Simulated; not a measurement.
# ZrF6K2, a composed functional: a self-consistent calculation at fixed positions

Program: an electronic-structure code (development build), plane waves with its own PAW datasets. The cell is a known structure type with other elements put in, then strained and with its atoms displaced. It was generated, and needn't be a real material.

## Input

Lengths are in Å, energies in eV and positions fractional. Keys for the starting density, mixing and convergence are left out.

```yaml
crystal:
  lattice:
    - [3.241652, 5.385112, 0.128079]
    - [-3.110185, 5.309209, 0.181517]
    - [-0.041766, 0.139706, 4.823071]
  atoms:
    - { symbol: Zr, position: [0.004876, 0.991141, 0.004401] }
    - { symbol: F, position: [0.159272, 0.695191, 0.190347] }
    - { symbol: F, position: [0.139221, 0.192492, 0.190302] }
    - { symbol: F, position: [0.670336, 0.157391, 0.196698] }
    - { symbol: F, position: [0.829723, 0.320931, 0.783785] }
    - { symbol: F, position: [0.322278, 0.839404, 0.812064] }
    - { symbol: F, position: [0.849736, 0.843678, 0.788394] }
    - { symbol: K, position: [0.332817, 0.332293, 0.688055] }
    - { symbol: K, position: [0.66979, 0.648656, 0.325587] }
kpoints:
  mp_grid: { grid: [2, 2, 3], shift: [0, 0, 0] }
magnetization:
  spin_polarized: false
scf:
  occupations: { method: fermi_dirac, width: 0.1071 }
hamiltonian:
  pseudopotentials: { kind: paw }
  xc: { exchange: pbe, correlation: pbe, exx: { coeff: 0.187 } }
basis:
  ecutwfc: 420
```

## Result

The hybrid ran on the mesh above. Its free energy and density were then corrected to a 3×4×4 mesh, by adding the change that a PBE run showed between the two meshes.

- Free energy: -12125.5221 eV per cell, -1347.2802 eV per atom (its zero depends on the PAW datasets)
- Valence electrons: 72
- k-points at the start of the run: 8
- Spin: not polarised

Electrons near each atom are the smooth valence density's integral over a sphere (radii in Å: Zr 1.40, F 0.96, K 1.40). The spheres may overlap, only waves up to 11 Å⁻¹ are summed, and the values aren't ionic charges.

| Atom | Electrons |
|---|---|
| Zr 1 | 10.88 |
| F 2 | 6.85 |
| F 3 | 6.74 |
| F 4 | 6.75 |
| F 5 | 6.76 |
| F 6 | 6.77 |
| F 7 | 6.77 |
| K 8 | 7.78 |
| K 9 | 7.78 |

Long-wave Fourier components of the smooth valence density, as its integral over the cell times exp(-iG·r), in electrons:

| h k l | d, Å | Re | Im |
|---|---|---|---|
| 1 0 0 | 5.519 | 10.8 | 0.25 |
| 0 1 0 | 5.399 | 9.26 | -0.46 |
| 1 1 0 | 5.339 | 11.2 | 0.36 |
| 0 0 1 | 4.816 | 15.1 | 0.51 |
| 1 1 1 | 3.684 | 11.1 | 0.91 |
| 0 1 1 | 3.677 | 12.2 | 1.17 |
| 1 0 1 | 3.655 | 11.8 | -2.65 |
| 1 0 -1 | 3.603 | 11.1 | -1.81 |
| 0 1 -1 | 3.517 | 12.2 | -0.14 |
| 1 1 -1 | 3.477 | 12.1 | 0.33 |
| 1 -1 0 | 3.175 | 5.09 | -0.71 |
| 2 1 0 | 3.139 | 5.44 | 0.49 |
| 1 2 0 | 3.072 | 5.44 | 5.01 |
| 2 0 0 | 2.759 | -13.4 | -1.06 |

This state isn't known to be the ground state.
